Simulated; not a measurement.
# Ba2I2F12, a composed functional: a self-consistent calculation at fixed positions

Program: an electronic-structure code (development build), plane waves with its own PAW datasets. The cell is a known structure type with other elements put in, then strained and with its atoms displaced. It was generated, and needn't be a real material.

## Input

Lengths are in Å, energies in eV and positions fractional. Keys for the starting density, mixing and convergence are left out.

```yaml
crystal:
  lattice:
    - [4.071844, 6.096881, 0.011454]
    - [4.018206, -6.060723, -0.015843]
    - [0.003124, -0.013096, -5.719578]
  atoms:
    - { symbol: Ba, position: [0.26005, 0.751487, 0.556824] }
    - { symbol: Ba, position: [0.753344, 0.256169, 0.445259] }
    - { symbol: I, position: [0.254984, 0.254827, 0.005612] }
    - { symbol: I, position: [0.746473, 0.7593, 0.00507] }
    - { symbol: F, position: [0.433937, 0.568577, 0.832863] }
    - { symbol: F, position: [0.065373, 0.918271, 0.834556] }
    - { symbol: F, position: [0.567546, 0.422775, 0.149022] }
    - { symbol: F, position: [0.931679, 0.066117, 0.149321] }
    - { symbol: F, position: [0.676932, 0.939192, 0.741528] }
    - { symbol: F, position: [0.835035, 0.568286, 0.73844] }
    - { symbol: F, position: [0.9347, 0.683052, 0.255314] }
    - { symbol: F, position: [0.573925, 0.825862, 0.247023] }
    - { symbol: F, position: [0.319634, 0.065627, 0.259255] }
    - { symbol: F, position: [0.163328, 0.423797, 0.248552] }
    - { symbol: F, position: [0.070331, 0.314039, 0.742896] }
    - { symbol: F, position: [0.436432, 0.168188, 0.744903] }
kpoints:
  mp_grid: { grid: [3, 3, 3], shift: [0.5, 0.0, 0.0] }
magnetization:
  spin_polarized: false
scf:
  occupations: { method: fermi_dirac }
  lower_state_search: "off"
hamiltonian:
  pseudopotentials: { kind: paw }
  xc: { exchange: { slater: 0.49, b88: 0.51 }, correlation: vwn5 }
basis:
  ecutwfc: 420
```

## Result

- Free energy: -36463.1785 eV per cell, -2278.9487 eV per atom (its zero depends on the PAW datasets)
- Energy extrapolated to zero smearing: -36463.0616 eV per cell
- Valence electrons: 138
- k-points at the start of the run: 14
- Spin: not polarised

Electrons near each atom are the smooth valence density's integral over a sphere (radii in Å: Ba 1.40, I 1.40, F 0.96). The spheres may overlap, only waves up to 11 Å⁻¹ are summed, and the values aren't ionic charges.

| Atom | Electrons |
|---|---|
| Ba 1 | 7.28 |
| Ba 2 | 7.29 |
| I 3 | 14.68 |
| I 4 | 14.68 |
| F 5 | 6.66 |
| F 6 | 6.64 |
| F 7 | 6.66 |
| F 8 | 6.66 |
| F 9 | 6.66 |
| F 10 | 6.64 |
| F 11 | 6.64 |
| F 12 | 6.68 |
| F 13 | 6.65 |
| F 14 | 6.66 |
| F 15 | 6.65 |
| F 16 | 6.64 |

Long-wave Fourier components of the smooth valence density, as its integral over the cell times exp(-iG·r), in electrons:

| h k l | d, Å | Re | Im |
|---|---|---|---|
| 1 0 0 | 6.763 | 0.09 | 0.38 |
| 0 1 0 | 6.707 | 1.46 | -0.19 |
| 1 -1 0 | 6.079 | 28.6 | 0.66 |
| 0 0 1 | 5.720 | 27.5 | 0.06 |
| 1 0 -1 | 4.370 | -1.34 | 0.89 |
| 1 0 1 | 4.364 | 0.02 | -0.36 |
| 0 1 1 | 4.359 | -0.63 | -0.28 |
| 0 1 -1 | 4.345 | 1.41 | -0.16 |
| 1 -1 -1 | 4.175 | 43.2 | 2.56 |
| 1 -1 1 | 4.156 | 42.8 | -0.16 |
| 1 1 0 | 4.045 | -27.4 | 1.39 |
| 2 -1 0 | 3.636 | -1.02 | -0.47 |
| 1 -2 0 | 3.610 | 0.35 | 0.07 |
| 2 0 0 | 3.381 | -11.8 | 0.07 |

This state isn't known to be the ground state.
